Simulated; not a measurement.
# Ba3In2Br2O5F, a composed functional: a self-consistent calculation at fixed positions

Program: an electronic-structure code (development build), plane waves with its own PAW datasets. The cell is a crystal's, with a point defect. It was generated, and needn't be a real material.

## Input

Lengths are in Å, energies in eV and positions fractional. Keys for the starting density, mixing and convergence are left out.

```yaml
crystal:
  lattice:
    - [0.006919, 4.178579, 0.033978]
    - [4.263831, 0.006919, -0.00824]
    - [2.160412, 1.989508, -12.820697]
  atoms:
    - { symbol: Ba, position: [0.496267, 0.501457, 0.999864] }
    - { symbol: Ba, position: [0.343882, 0.336185, 0.311163] }
    - { symbol: Ba, position: [0.647932, 0.643087, 0.691426] }
    - { symbol: In, position: [0.08446, 0.075593, 0.845501] }
    - { symbol: In, position: [0.926135, 0.923699, 0.158724] }
    - { symbol: Br, position: [0.208438, 0.210502, 0.589131] }
    - { symbol: Br, position: [0.78687, 0.788312, 0.411136] }
    - { symbol: O, position: [0.594568, 0.084372, 0.819649] }
    - { symbol: O, position: [0.086975, 0.59343, 0.821471] }
    - { symbol: O, position: [0.415756, 0.914969, 0.175291] }
    - { symbol: O, position: [0.904981, 0.401597, 0.181524] }
    - { symbol: O, position: [0.005768, 0.000573, 0.999643] }
    - { symbol: F, position: [0.183119, 0.66183, 0.493612] }
kpoints:
  mp_grid: { grid: [4, 4, 2], shift: [0.0, 0.5, 0.0] }
magnetization:
  spin_polarized: false
scf:
  occupations: { method: fermi_dirac }
  lower_state_search: "off"
hamiltonian:
  pseudopotentials: { kind: paw }
  xc: { exchange: r2scan, correlation: pbe }
total_charge: 1
basis:
  ecutwfc: 500
```

## Result

- Free energy: -38372.8143 eV per cell, -2951.7549 eV per atom (its zero depends on the PAW datasets)
- Energy extrapolated to zero smearing: -38372.7323 eV per cell
- Valence electrons: 106
- k-points at the start of the run: 16
- Spin: not polarised

Electrons near each atom are the smooth valence density's integral over a sphere (radii in Å: Ba 1.40, In 1.40, Br 1.40, O 0.95, F 0.96). The spheres may overlap, only waves up to 11 Å⁻¹ are summed, and the values aren't ionic charges.

| Atom | Electrons |
|---|---|
| Ba 1 | 7.30 |
| Ba 2 | 7.39 |
| Ba 3 | 7.39 |
| In 4 | 11.74 |
| In 5 | 11.69 |
| Br 6 | 6.11 |
| Br 7 | 6.11 |
| O 8 | 5.69 |
| O 9 | 5.68 |
| O 10 | 5.69 |
| O 11 | 5.68 |
| O 12 | 5.76 |
| F 13 | 6.65 |

Long-wave Fourier components of the smooth valence density, as its integral over the cell times exp(-iG·r), in electrons:

| h k l | d, Å | Re | Im |
|---|---|---|---|
| 0 0 1 | 12.832 | 14.3 | -0.33 |
| 0 0 2 | 6.416 | -9.17 | 0.87 |
| 0 0 3 | 4.277 | -23.6 | -0.39 |
| 0 1 1 | 4.209 | 16.0 | -5.43 |
| 0 1 0 | 4.204 | 9.64 | 4.71 |
| 1 0 0 | 4.135 | 14.6 | -6.01 |
| 1 0 1 | 4.113 | 10.4 | 4.56 |
| 0 1 2 | 3.822 | 1.25 | 5.22 |
| 0 1 -1 | 3.810 | 9.78 | -4.38 |
| 1 0 -1 | 3.779 | 3.22 | 5.31 |
| 1 0 2 | 3.731 | 8.15 | -5.56 |
| 0 1 3 | 3.286 | -3.09 | -4.49 |
| 0 1 -2 | 3.273 | -8.27 | 5.20 |
| 1 0 -2 | 3.266 | -4.51 | -6.44 |

This state isn't known to be the ground state.
